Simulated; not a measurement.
# Hg2O3K4, a composed functional: a self-consistent calculation at fixed positions

Program: an electronic-structure code (development build), plane waves with its own PAW datasets. The cell is a crystal's, with a point defect. It was generated, and needn't be a real material.

## Input

Lengths are in Å, energies in eV and positions fractional. Keys for the starting density, mixing and convergence are left out.

```yaml
crystal:
  lattice:
    - [0.065355, 7.806028, 0.066362]
    - [3.890195, 0.032677, -0.059957]
    - [2.068304, 1.908704, -7.051144]
  atoms:
    - { symbol: Hg, position: [0.97475, 0.028129, 0.011793] }
    - { symbol: Hg, position: [0.512716, 0.029036, 0.969972] }
    - { symbol: O, position: [0.058933, 0.107447, 0.738322] }
    - { symbol: O, position: [0.583642, 0.117718, 0.731491] }
    - { symbol: O, position: [0.42065, 0.858522, 0.279098] }
    - { symbol: K, position: [0.159897, 0.349006, 0.367345] }
    - { symbol: K, position: [0.682028, 0.305483, 0.33819] }
    - { symbol: K, position: [0.341955, 0.65953, 0.647338] }
    - { symbol: K, position: [0.825079, 0.685652, 0.644523] }
kpoints:
  mp_grid: { grid: [3, 5, 3], shift: [0.5, 0.0, 0.5] }
magnetization:
  spin_polarized: false
scf:
  occupations: { method: fermi_dirac }
  lower_state_search: "off"
hamiltonian:
  pseudopotentials: { kind: paw }
  xc: { exchange: { rpw86: 0.29, rpbe: 0.71 }, correlation: lda }
basis:
  ecutwfc: 420
```

## Result

- Free energy: -35884.0309 eV per cell, -3987.1145 eV per atom (its zero depends on the PAW datasets)
- Energy extrapolated to zero smearing: -35884.0307 eV per cell
- Valence electrons: 94
- k-points at the start of the run: 23
- Spin: not polarised

Electrons near each atom are the smooth valence density's integral over a sphere (radii in Å: Hg 1.40, O 0.95, K 1.40). The spheres may overlap, only waves up to 11 Å⁻¹ are summed, and the values aren't ionic charges.

| Atom | Electrons |
|---|---|
| Hg 1 | 18.79 |
| Hg 2 | 19.31 |
| O 3 | 5.66 |
| O 4 | 5.93 |
| O 5 | 5.56 |
| K 6 | 7.89 |
| K 7 | 7.87 |
| K 8 | 7.88 |
| K 9 | 7.89 |

Long-wave Fourier components of the smooth valence density, as its integral over the cell times exp(-iG·r), in electrons:

| h k l | d, Å | Re | Im |
|---|---|---|---|
| 1 0 0 | 7.554 | -4.49 | 3.25 |
| 0 0 1 | 7.035 | 14.9 | 7.76 |
| 1 0 1 | 5.949 | -1.93 | 4.84 |
| 1 0 -1 | 4.603 | 3.29 | 4.35 |
| 0 1 1 | 3.778 | 28.2 | 0.54 |
| 2 0 0 | 3.777 | 25.2 | -0.84 |
| 2 0 1 | 3.744 | 31.3 | 7.76 |
| 0 1 0 | 3.719 | 28.7 | -7.79 |
| 1 0 2 | 3.549 | 7.06 | -4.27 |
| 0 0 2 | 3.517 | 5.73 | 2.27 |
| 1 1 1 | 3.486 | -3.64 | 1.11 |
| 1 -1 0 | 3.417 | -5.78 | 7.62 |
| 1 -1 -1 | 3.281 | -1.30 | -2.60 |
| 1 1 0 | 3.261 | 0.74 | 0.01 |

This state isn't known to be the ground state.
